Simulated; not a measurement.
# Fe5Gd, PBE: a self-consistent calculation at fixed positions

Program: an electronic-structure code (development build), plane waves with its own PAW datasets. The cell is strained, with displaced atoms. It was generated, and needn't be a real material.

## Input

Lengths are in Å, energies in eV and positions fractional. Keys for the starting density, mixing and convergence are left out.

```yaml
crystal:
  lattice:
    - [2.506633, 4.298808, 0.021717]
    - [-2.480733, 4.283855, 0.023722]
    - [-0.001675, 0.021915, 4.141732]
  atoms:
    - { symbol: Fe, position: [0.602927, 0.434807, 0.505971] }
    - { symbol: Fe, position: [0.486329, 0.996983, 0.513673] }
    - { symbol: Fe, position: [0.970569, 0.511432, 0.477243] }
    - { symbol: Fe, position: [0.335906, 0.364418, 0.023964] }
    - { symbol: Fe, position: [0.640751, 0.679882, 0.974109] }
    - { symbol: Gd, position: [0.982665, 0.016923, 0.023649] }
kpoints:
  mp_grid: { grid: [4, 4, 4], shift: [0.0, 0.5, 0.5] }
magnetization:
  spin_polarized: false
scf:
  occupations: { method: fermi_dirac }
  lower_state_search: "off"
hamiltonian:
  pseudopotentials: { kind: paw }
  xc: pbe
basis:
  ecutwfc: 420
```

## Result

- Free energy: -31725.4795 eV per cell, -5287.5799 eV per atom (its zero depends on the PAW datasets)
- Energy extrapolated to zero smearing: -31724.9449 eV per cell
- Valence electrons: 98
- k-points at the start of the run: 32
- Spin: not polarised

Electrons near each atom are the smooth valence density's integral over a sphere (radii in Å: Fe 1.40, Gd 1.40). The spheres may overlap, only waves up to 11 Å⁻¹ are summed, and the values aren't ionic charges.

| Atom | Electrons |
|---|---|
| Fe 1 | 16.18 |
| Fe 2 | 15.82 |
| Fe 3 | 16.09 |
| Fe 4 | 15.71 |
| Fe 5 | 15.93 |
| Gd 6 | 15.97 |

Long-wave Fourier components of the smooth valence density, as the integral over the cell of the density times exp(-iG·r), in electrons:

| h k l | d, Å | Re | Im |
|---|---|---|---|
| 1 0 0 | 4.323 | -13.0 | 9.79 |
| 0 1 0 | 4.301 | -13.5 | -3.53 |
| 1 1 0 | 4.291 | -10.1 | -5.40 |
| 0 0 1 | 4.142 | -0.32 | -2.06 |
| 1 0 1 | 2.998 | 4.08 | -12.6 |
| 1 1 1 | 2.996 | 16.9 | 5.01 |
| 0 1 1 | 2.992 | 5.54 | 5.12 |
| 1 0 -1 | 2.984 | 9.29 | -3.08 |
| 0 1 -1 | 2.974 | 11.2 | 3.08 |
| 1 1 -1 | 2.964 | 10.1 | 6.50 |
| 1 -1 0 | 2.494 | 13.4 | -5.90 |
| 2 1 0 | 2.488 | 22.1 | 7.80 |
| 1 2 0 | 2.475 | 18.0 | -7.37 |
| 2 0 0 | 2.162 | 20.8 | -3.12 |

This state isn't known to be the ground state. Spin polarisation was switched off, and a magnetic state may lie much lower.
